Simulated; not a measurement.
# Ir4Lu4Si4, a composed functional: a self-consistent calculation at fixed positions

Program: an electronic-structure code (development build), plane waves with its own PAW datasets. The cell is a crystal's, with a point defect. It was generated, and needn't be a real material.

## Input

Lengths are in Å, energies in eV and positions fractional. Keys for the starting density, mixing and convergence are left out.

```yaml
crystal:
  lattice:
    - [6.579676, -0.050067, 0.119991]
    - [-0.031134, 4.30783, -0.104467]
    - [0.134195, -0.187883, 7.354605]
  atoms:
    - { symbol: Ir, position: [0.331254, 0.249304, 0.42596] }
    - { symbol: Ir, position: [0.172592, 0.741106, 0.946416] }
    - { symbol: Ir, position: [0.822283, 0.251076, 0.05527] }
    - { symbol: Lu, position: [0.645035, 0.739385, 0.550142] }
    - { symbol: Lu, position: [0.98468, 0.26115, 0.6884] }
    - { symbol: Ir, position: [0.49979, 0.743918, 0.196572] }
    - { symbol: Lu, position: [0.470904, 0.261069, 0.814248] }
    - { symbol: Lu, position: [0.021533, 0.75309, 0.315052] }
    - { symbol: Si, position: [0.21259, 0.273793, 0.119453] }
    - { symbol: Si, position: [0.30115, 0.734453, 0.612444] }
    - { symbol: Si, position: [0.716032, 0.283235, 0.374317] }
    - { symbol: Si, position: [0.797452, 0.778856, 0.875592] }
kpoints:
  mp_grid: { grid: [3, 4, 3], shift: [0.0, 0.0, 0.5] }
magnetization:
  spin_polarized: false
scf:
  occupations: { method: cold, width: 0.0126 }
  lower_state_search: "off"
hamiltonian:
  pseudopotentials: { kind: paw }
  xc: { exchange: r2scan, correlation: pbesol }
basis:
  ecutwfc: 500
```

## Result

- Free energy: -109440.1790 eV per cell, -9120.0149 eV per atom (its zero depends on the PAW datasets)
- Energy extrapolated to zero smearing: -109440.1789 eV per cell
- Valence electrons: 184
- k-points at the start of the run: 19
- Spin: not polarised

Electrons near each atom are the smooth valence density's integral over a sphere (radii in Å: Ir 1.40, Lu 1.40, Si 1.40). The spheres may overlap, only waves up to 11 Å⁻¹ are summed, and the values aren't ionic charges.

| Atom | Electrons |
|---|---|
| Ir 1 | 16.17 |
| Ir 2 | 16.14 |
| Ir 3 | 16.10 |
| Lu 4 | 23.65 |
| Lu 5 | 23.01 |
| Ir 6 | 15.76 |
| Lu 7 | 23.00 |
| Lu 8 | 23.01 |
| Si 9 | 3.71 |
| Si 10 | 3.92 |
| Si 11 | 3.82 |
| Si 12 | 3.71 |

Long-wave Fourier components of the smooth valence density, as its integral over the cell times exp(-iG·r), in electrons:

| h k l | d, Å | Re | Im |
|---|---|---|---|
| 0 0 1 | 7.344 | -10.6 | 6.80 |
| 1 0 0 | 6.576 | 0.00 | 0.04 |
| 1 0 1 | 4.989 | -0.23 | -13.1 |
| 1 0 -1 | 4.814 | 6.41 | 0.62 |
| 0 1 0 | 4.303 | -5.74 | 0.25 |
| 0 1 -1 | 3.796 | -39.6 | -9.34 |
| 0 0 2 | 3.672 | -7.79 | 5.12 |
| 0 1 1 | 3.635 | 40.4 | -14.2 |
| 1 -1 0 | 3.623 | 4.68 | -1.22 |
| 1 1 0 | 3.579 | -2.01 | 0.97 |
| 1 -1 1 | 3.332 | -43.5 | -3.84 |
| 2 0 0 | 3.288 | 35.1 | -3.16 |
| 1 0 2 | 3.256 | 19.2 | 5.46 |
| 1 1 -1 | 3.245 | 24.7 | 16.0 |

This state isn't known to be the ground state.
